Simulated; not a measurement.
# Ba3SnO, a composed functional: a self-consistent calculation at fixed positions

Program: an electronic-structure code (development build), plane waves with its own PAW datasets. The cell is strained, with displaced atoms. It was generated, and needn't be a real material.

## Input

Lengths are in Å, energies in eV and positions fractional. Keys for the starting density, mixing and convergence are left out.

```yaml
crystal:
  lattice:
    - [5.289295, 0.001841, -0.000304]
    - [0.001841, 5.284581, -0.009525]
    - [-0.000304, -0.009525, 5.289318]
  atoms:
    - { symbol: Ba, position: [0.501347, 0.013012, 0.996656] }
    - { symbol: Ba, position: [0.002451, 0.514401, 0.997578] }
    - { symbol: Ba, position: [0.997746, 0.996313, 0.502532] }
    - { symbol: Sn, position: [0.506255, 0.509714, 0.503708] }
    - { symbol: O, position: [0.997065, 0.994868, 0.009232] }
kpoints:
  mp_grid: { grid: [4, 4, 4], shift: [0.5, 0.5, 0.5] }
magnetization:
  spin_polarized: false
scf:
  occupations: { method: fermi_dirac }
  lower_state_search: "off"
hamiltonian:
  pseudopotentials: { kind: paw }
  xc: { exchange: { rpbe: 0.25, slater: 0.75 }, correlation: lyp }
basis:
  ecutwfc: 420
```

## Result

- Free energy: -23744.1070 eV per cell, -4748.8214 eV per atom (its zero depends on the PAW datasets)
- Energy extrapolated to zero smearing: -23744.0907 eV per cell
- Valence electrons: 50
- k-points at the start of the run: 32
- Spin: not polarised

Electrons near each atom are the smooth valence density's integral over a sphere (radii in Å: Ba 1.40, Sn 1.40, O 0.95). The spheres may overlap, only waves up to 11 Å⁻¹ are summed, and the values aren't ionic charges.

| Atom | Electrons |
|---|---|
| Ba 1 | 7.42 |
| Ba 2 | 7.43 |
| Ba 3 | 7.42 |
| Sn 4 | 12.29 |
| O 5 | 5.62 |

Long-wave Fourier components of the smooth valence density, as the integral over the cell of the density times exp(-iG·r), in electrons:

| h k l | d, Å | Re | Im |
|---|---|---|---|
| 1 0 0 | 5.289 | 0.64 | 0.61 |
| 0 0 1 | 5.289 | 0.62 | 0.29 |
| 0 1 0 | 5.285 | 0.65 | 1.12 |
| 0 1 -1 | 3.745 | 10.0 | -0.07 |
| 1 0 -1 | 3.740 | 10.0 | 0.09 |
| 1 0 1 | 3.740 | 10.0 | -0.86 |
| 1 1 0 | 3.740 | 10.0 | 0.40 |
| 1 -1 0 | 3.737 | 10.1 | -0.61 |
| 0 1 1 | 3.732 | 10.0 | -0.91 |
| 1 1 -1 | 3.057 | -14.1 | 1.77 |
| 1 -1 1 | 3.056 | -14.1 | -0.88 |
| 1 1 1 | 3.050 | -14.0 | 1.47 |
| 1 -1 -1 | 3.049 | -14.1 | -0.59 |
| 2 0 0 | 2.645 | 19.2 | -0.46 |

This state isn't known to be the ground state.
